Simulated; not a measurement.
# NdSn3, PBE: a self-consistent calculation at fixed positions

Program: an electronic-structure code (development build), plane waves with its own PAW datasets. The cell is strained, with displaced atoms. It was generated, and needn't be a real material.

## Input

Lengths are in Å, energies in eV and positions fractional. Keys for the starting density, mixing and convergence are left out.

```yaml
crystal:
  lattice:
    - [4.562267, -0.023861, -0.038179]
    - [-0.023861, 4.606876, 0.019378]
    - [-0.038179, 0.019378, 4.652437]
  atoms:
    - { symbol: Nd, position: [0.002264, 0.085375, 0.072541] }
    - { symbol: Sn, position: [0.944265, 0.502662, 0.513869] }
    - { symbol: Sn, position: [0.49082, 0.999055, 0.507697] }
    - { symbol: Sn, position: [0.511406, 0.526968, 0.027298] }
kpoints:
  mp_grid: { grid: [4, 4, 4], shift: [0.0, 0.5, 0.0] }
magnetization:
  spin_polarized: false
scf:
  occupations: { method: fermi_dirac }
  lower_state_search: "off"
hamiltonian:
  pseudopotentials: { kind: paw }
  xc: pbe
basis:
  ecutwfc: 420
```

## Result

- Free energy: -25403.5470 eV per cell, -6350.8868 eV per atom (its zero depends on the PAW datasets)
- Energy extrapolated to zero smearing: -25403.2945 eV per cell
- Valence electrons: 56
- k-points at the start of the run: 32
- Spin: not polarised

Electrons near each atom are the smooth valence density's integral over a sphere (radii in Å: Nd 1.40, Sn 1.40). The spheres may overlap, only waves up to 11 Å⁻¹ are summed, and the values aren't ionic charges.

| Atom | Electrons |
|---|---|
| Nd 1 | 11.72 |
| Sn 2 | 12.35 |
| Sn 3 | 12.31 |
| Sn 4 | 12.32 |

Long-wave Fourier components of the smooth valence density, as the integral over the cell of the density times exp(-iG·r), in electrons:

| h k l | d, Å | Re | Im |
|---|---|---|---|
| 0 0 1 | 4.652 | -2.09 | -4.77 |
| 0 1 0 | 4.607 | -2.22 | -3.01 |
| 1 0 0 | 4.562 | -1.60 | 3.68 |
| 0 1 1 | 3.287 | -4.46 | -3.73 |
| 1 0 -1 | 3.284 | -1.44 | -0.51 |
| 0 1 -1 | 3.260 | -1.58 | -0.46 |
| 1 -1 0 | 3.258 | -2.01 | 0.90 |
| 1 0 1 | 3.230 | -1.82 | -3.34 |
| 1 1 0 | 3.225 | -2.40 | -9.20 |
| 1 -1 -1 | 2.691 | 24.1 | 10.6 |
| 1 1 -1 | 2.658 | 26.6 | 2.77 |
| 1 -1 1 | 2.647 | 26.8 | 1.86 |
| 1 1 1 | 2.643 | 23.7 | -5.63 |
| 0 0 2 | 2.326 | 21.0 | -7.26 |

This state isn't known to be the ground state. Spin polarisation was switched off, and a magnetic state may lie much lower.
